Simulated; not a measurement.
# Bi2Au2O8Li2, a composed functional: a self-consistent calculation at fixed positions

Program: an electronic-structure code (development build), plane waves with its own PAW datasets. The cell is a known structure type with other elements put in, then strained and with its atoms displaced. It was generated, and needn't be a real material.

## Input

Lengths are in Å, energies in eV and positions fractional. Keys for the starting density, mixing and convergence are left out.

```yaml
crystal:
  lattice:
    - [4.64769, -0.085824, -0.105187]
    - [-0.085824, 4.933198, -0.051216]
    - [-0.18432, -0.089746, 8.07193]
  atoms:
    - { symbol: Bi, position: [0.502278, 0.007983, 0.157091] }
    - { symbol: Bi, position: [0.997047, 0.50141, 0.846143] }
    - { symbol: Au, position: [0.0012, 0.494213, 0.250881] }
    - { symbol: Au, position: [0.506439, 0.996936, 0.735244] }
    - { symbol: O, position: [0.181737, 0.312091, 0.142122] }
    - { symbol: O, position: [0.309519, 0.816735, 0.856346] }
    - { symbol: O, position: [0.834545, 0.689325, 0.132592] }
    - { symbol: O, position: [0.684449, 0.196447, 0.862433] }
    - { symbol: O, position: [0.200157, 0.686135, 0.370328] }
    - { symbol: O, position: [0.705249, 0.797328, 0.626001] }
    - { symbol: O, position: [0.80394, 0.304999, 0.375449] }
    - { symbol: O, position: [0.297418, 0.198614, 0.631084] }
    - { symbol: Li, position: [0.518967, 0.502717, 0.498302] }
    - { symbol: Li, position: [0.012283, 0.996487, 0.499449] }
kpoints:
  mp_grid: { grid: [4, 4, 3], shift: [0.0, 0.5, 0.0] }
magnetization:
  spin_polarized: false
scf:
  occupations: { method: fermi_dirac }
  lower_state_search: "off"
hamiltonian:
  pseudopotentials: { kind: paw }
  xc: { exchange: { slater: 0.26, pbe: 0.74 }, correlation: pbesol }
basis:
  ecutwfc: 420
```

## Result

- Free energy: -55622.8807 eV per cell, -3973.0629 eV per atom (its zero depends on the PAW datasets)
- Energy extrapolated to zero smearing: -55622.7195 eV per cell
- Valence electrons: 122
- k-points at the start of the run: 24
- Spin: not polarised

Electrons near each atom are the smooth valence density's integral over a sphere (radii in Å: Bi 1.40, Au 1.40, O 0.95, Li 1.40). The spheres may overlap, only waves up to 11 Å⁻¹ are summed, and the values aren't ionic charges.

| Atom | Electrons |
|---|---|
| Bi 1 | 12.77 |
| Bi 2 | 12.90 |
| Au 3 | 22.29 |
| Au 4 | 21.70 |
| O 5 | 6.27 |
| O 6 | 6.06 |
| O 7 | 6.16 |
| O 8 | 6.15 |
| O 9 | 6.10 |
| O 10 | 5.97 |
| O 11 | 5.93 |
| O 12 | 5.98 |
| Li 13 | 3.47 |
| Li 14 | 3.41 |

Long-wave Fourier components of the smooth valence density, as its integral over the cell times exp(-iG·r), in electrons:

| h k l | d, Å | Re | Im |
|---|---|---|---|
| 0 0 1 | 8.064 | 6.60 | 0.01 |
| 0 1 0 | 4.930 | -0.69 | -0.86 |
| 1 0 0 | 4.642 | 1.20 | 0.65 |
| 0 1 -1 | 4.249 | 0.29 | -22.4 |
| 0 1 1 | 4.164 | -2.39 | 21.7 |
| 1 0 -1 | 4.106 | 2.61 | 22.1 |
| 0 0 2 | 4.032 | -35.0 | -2.35 |
| 1 0 1 | 3.945 | 0.76 | -21.9 |
| 1 -1 0 | 3.443 | -44.2 | -0.29 |
| 1 1 0 | 3.319 | -42.7 | 0.41 |
| 1 -1 -1 | 3.188 | -13.3 | -1.55 |
| 0 1 -2 | 3.156 | -0.33 | 17.7 |
| 1 -1 1 | 3.146 | -12.1 | -0.26 |
| 1 1 -1 | 3.123 | -12.6 | 0.68 |

This state isn't known to be the ground state.
